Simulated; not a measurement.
# CsH, PBEsol: a self-consistent calculation at fixed positions

Program: an electronic-structure code (development build), plane waves with its own PAW datasets. The cell is a known structure type with other elements put in, at an estimated volume. It was generated, and needn't be a real material.

## Input

Lengths are in Å, energies in eV and positions fractional. Keys for the starting density, mixing and convergence are left out.

```yaml
crystal:
  lattice:
    - [0.0, 2.767905, 2.767905]
    - [2.767905, 0.0, 2.767905]
    - [2.767905, 2.767905, 0.0]
  atoms:
    - { symbol: Cs, position: [0.0, 0.0, 0.0] }
    - { symbol: H, position: [0.5, 0.5, 0.5] }
kpoints:
  mp_grid: { grid: [6, 6, 6], shift: [0.0, 0.0, 0.0] }
magnetization:
  spin_polarized: false
scf:
  occupations: { method: fermi_dirac }
  lower_state_search: "off"
hamiltonian:
  pseudopotentials: { kind: paw }
  xc: pbesol
basis:
  ecutwfc: 420
```

## Result

- Free energy: -5601.4839 eV per cell, -2800.7420 eV per atom (its zero depends on the PAW datasets)
- Energy extrapolated to zero smearing: -5601.4839 eV per cell
- Valence electrons: 10
- k-points at the start of the run: 16
- Spin: not polarised

Electrons near each atom are the smooth valence density's integral over a sphere (radii in Å: Cs 1.40, H 0.66). The spheres may overlap, only waves up to 11 Å⁻¹ are summed, and the values aren't ionic charges.

| Atom | Electrons |
|---|---|
| Cs 1 | 6.73 |
| H 2 | 0.64 |

Long-wave Fourier components of the smooth valence density, as its integral over the cell times exp(-iG·r), in electrons:

| h k l | d, Å | Re | Im |
|---|---|---|---|
| 0 0 1 | 3.196 | 2.46 | 0.00 |
| 0 1 0 | 3.196 | 2.46 | 0.00 |
| 1 0 0 | 3.196 | 2.46 | 0.00 |
| 1 1 1 | 3.196 | 2.46 | 0.00 |
| 0 1 1 | 2.768 | 3.32 | 0.00 |
| 1 0 1 | 2.768 | 3.32 | 0.00 |
| 1 1 0 | 2.768 | 3.32 | 0.00 |
| 0 1 -1 | 1.957 | 0.94 | 0.00 |
| 1 0 -1 | 1.957 | 0.94 | 0.00 |
| 1 1 2 | 1.957 | 0.94 | 0.00 |
| 1 2 1 | 1.957 | 0.94 | 0.00 |
| 1 -1 0 | 1.957 | 0.94 | 0.00 |
| 2 1 1 | 1.957 | 0.94 | 0.00 |
| 0 1 2 | 1.669 | -0.39 | 0.00 |

This state isn't known to be the ground state.
